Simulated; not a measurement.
# Se4CrNb2, PBE +U: a self-consistent calculation at fixed positions

Program: an electronic-structure code (development build), plane waves with its own PAW datasets. The cell is strained, with displaced atoms. It was generated, and needn't be a real material.

## Input

Lengths are in Å, energies in eV and positions fractional. Keys for the starting density, mixing and convergence are left out.

```yaml
crystal:
  lattice:
    - [0.020439, 3.498426, -0.04913]
    - [3.958858, -1.80343, 5.513959]
    - [2.836038, 0.095406, -5.344167]
  atoms:
    - { symbol: Se, position: [0.649967, 0.27413, 0.951828] }
    - { symbol: Se, position: [0.387276, 0.724362, 0.010827] }
    - { symbol: Cr, position: [0.006285, 0.025985, 0.995975], spin: 3.0 }
    - { symbol: Se, position: [0.902264, 0.830813, 0.601343] }
    - { symbol: Se, position: [0.154289, 0.185667, 0.457028] }
    - { symbol: Nb, position: [0.209335, 0.474974, 0.287421], spin: 1.0 }
    - { symbol: Nb, position: [0.747998, 0.49425, 0.713334], spin: 1.0 }
kpoints:
  mp_grid: { grid: [5, 3, 4], shift: [0.0, 0.5, 0.0] }
magnetization:
  spin_polarized: true
scf:
  occupations: { method: fermi_dirac, width: 0.0182 }
hamiltonian:
  pseudopotentials: { kind: paw }
  xc: pbe
  hubbard:
    projectors: atomic
    sites:
      - { species: Cr, l: d, u_eff: 5.34 }
      - { species: Nb, l: d, u_eff: 3.03 }
    double_counting: amf
total_charge: -2
basis:
  ecutwfc: 420
```

## Result

- Free energy: -34333.8501 eV per cell, -4904.8357 eV per atom (its zero depends on the PAW datasets)
- Energy extrapolated to zero smearing: -34333.8493 eV per cell
- Valence electrons: 106
- k-points at the start of the run: 31
- Spin: collinear
- Total spin moment of the cell: about 0.7 μB

Electrons near each atom are the smooth valence density's integral over a sphere (radii in Å: Se 1.40, Cr 1.40, Nb 1.40). The spheres may overlap, only waves up to 11 Å⁻¹ are summed, and the values aren't ionic charges. The spin moments are the program's own, from other spheres that don't overlap.

| Atom | Electrons | Spin moment, μB |
|---|---|---|
| Se 1 | 15.62 | -0.01 |
| Se 2 | 15.51 | 0.00 |
| Cr 3 | 13.87 | 0.28 |
| Se 4 | 15.51 | -0.01 |
| Se 5 | 15.43 | 0.00 |
| Nb 6 | 11.62 | 0.16 |
| Nb 7 | 11.88 | 0.06 |

Long-wave Fourier components of the smooth valence density, as its integral over the cell times exp(-iG·r), in electrons:

| h k l | d, Å | Re | Im |
|---|---|---|---|
| 0 1 0 | 6.079 | -1.19 | -4.80 |
| 0 0 1 | 5.428 | 9.82 | 8.15 |
| 0 1 -1 | 5.402 | 8.62 | -0.64 |
| 0 1 1 | 3.376 | -4.71 | 3.23 |
| 1 -1 0 | 3.363 | 16.7 | 0.17 |
| 1 0 0 | 3.359 | 12.4 | -1.14 |
| 0 2 -1 | 3.357 | 4.63 | -0.74 |
| 1 -1 1 | 3.069 | -1.99 | 6.81 |
| 0 2 0 | 3.040 | -11.9 | 0.89 |
| 0 1 -2 | 3.024 | 1.19 | -1.31 |
| 1 0 -1 | 2.988 | 3.88 | 3.75 |
| 1 0 1 | 2.740 | -37.8 | 5.05 |
| 1 -2 1 | 2.739 | 22.2 | 1.67 |
| 0 0 2 | 2.714 | 28.2 | 0.41 |

This state isn't known to be the ground state.
